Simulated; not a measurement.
# Dy2As4Cu2, a composed functional: a self-consistent calculation at fixed positions

Program: an electronic-structure code (development build), plane waves with its own PAW datasets. The cell is strained, with displaced atoms. It was generated, and needn't be a real material.

## Input

Lengths are in Å, energies in eV and positions fractional. Keys for the starting density, mixing and convergence are left out.

```yaml
crystal:
  lattice:
    - [3.867151, 0.121147, 0.061129]
    - [0.121147, 3.862045, 0.083907]
    - [0.154978, 0.212726, 9.768337]
  atoms:
    - { symbol: Dy, position: [0.240004, 0.255293, 0.22971] }
    - { symbol: Dy, position: [0.76642, 0.75621, 0.767454] }
    - { symbol: As, position: [0.772371, 0.247981, 0.990965] }
    - { symbol: As, position: [0.255808, 0.750279, 0.003415] }
    - { symbol: As, position: [0.766616, 0.756116, 0.345732] }
    - { symbol: As, position: [0.237469, 0.259733, 0.656814] }
    - { symbol: Cu, position: [0.767398, 0.274591, 0.504304] }
    - { symbol: Cu, position: [0.25474, 0.749483, 0.496847] }
kpoints:
  mp_grid: { grid: [5, 5, 2], shift: [0.0, 0.0, 0.5] }
magnetization:
  spin_polarized: false
scf:
  occupations: { method: fermi_dirac }
  lower_state_search: standard
hamiltonian:
  pseudopotentials: { kind: paw }
  xc: { exchange: r2scan, correlation: pbe }
basis:
  ecutwfc: 500
```

## Result

- Free energy: -53948.3574 eV per cell, -6743.5447 eV per atom (its zero depends on the PAW datasets)
- Energy extrapolated to zero smearing: -53948.0940 eV per cell
- Valence electrons: 138
- k-points at the start of the run: 25
- Spin: not polarised

Electrons near each atom are the smooth valence density's integral over a sphere (radii in Å: Dy 1.40, As 1.40, Cu 1.40). The spheres may overlap, only waves up to 11 Å⁻¹ are summed, and the values aren't ionic charges.

| Atom | Electrons |
|---|---|
| Dy 1 | 17.87 |
| Dy 2 | 17.90 |
| As 3 | 14.17 |
| As 4 | 14.17 |
| As 5 | 14.43 |
| As 6 | 14.43 |
| Cu 7 | 18.83 |
| Cu 8 | 18.82 |

Long-wave Fourier components of the smooth valence density, as its integral over the cell times exp(-iG·r), in electrons:

| h k l | d, Å | Re | Im |
|---|---|---|---|
| 0 0 1 | 9.758 | -19.8 | 0.81 |
| 0 0 2 | 4.879 | 18.0 | 0.23 |
| 1 0 0 | 3.860 | 7.08 | -0.27 |
| 0 1 0 | 3.854 | -2.53 | 0.21 |
| 0 1 1 | 3.637 | -5.05 | -0.56 |
| 1 0 1 | 3.627 | -12.0 | 0.07 |
| 1 0 -1 | 3.554 | 9.87 | -0.90 |
| 0 1 -1 | 3.534 | 10.4 | -0.59 |
| 0 0 3 | 3.253 | 2.21 | 0.67 |
| 0 1 2 | 3.088 | -27.1 | 1.75 |
| 1 0 2 | 3.072 | -25.8 | 0.41 |
| 1 0 -2 | 2.985 | 24.1 | -0.40 |
| 0 1 -2 | 2.964 | 22.1 | -0.84 |
| 1 1 0 | 2.815 | 3.92 | -3.13 |

This state isn't known to be the ground state.
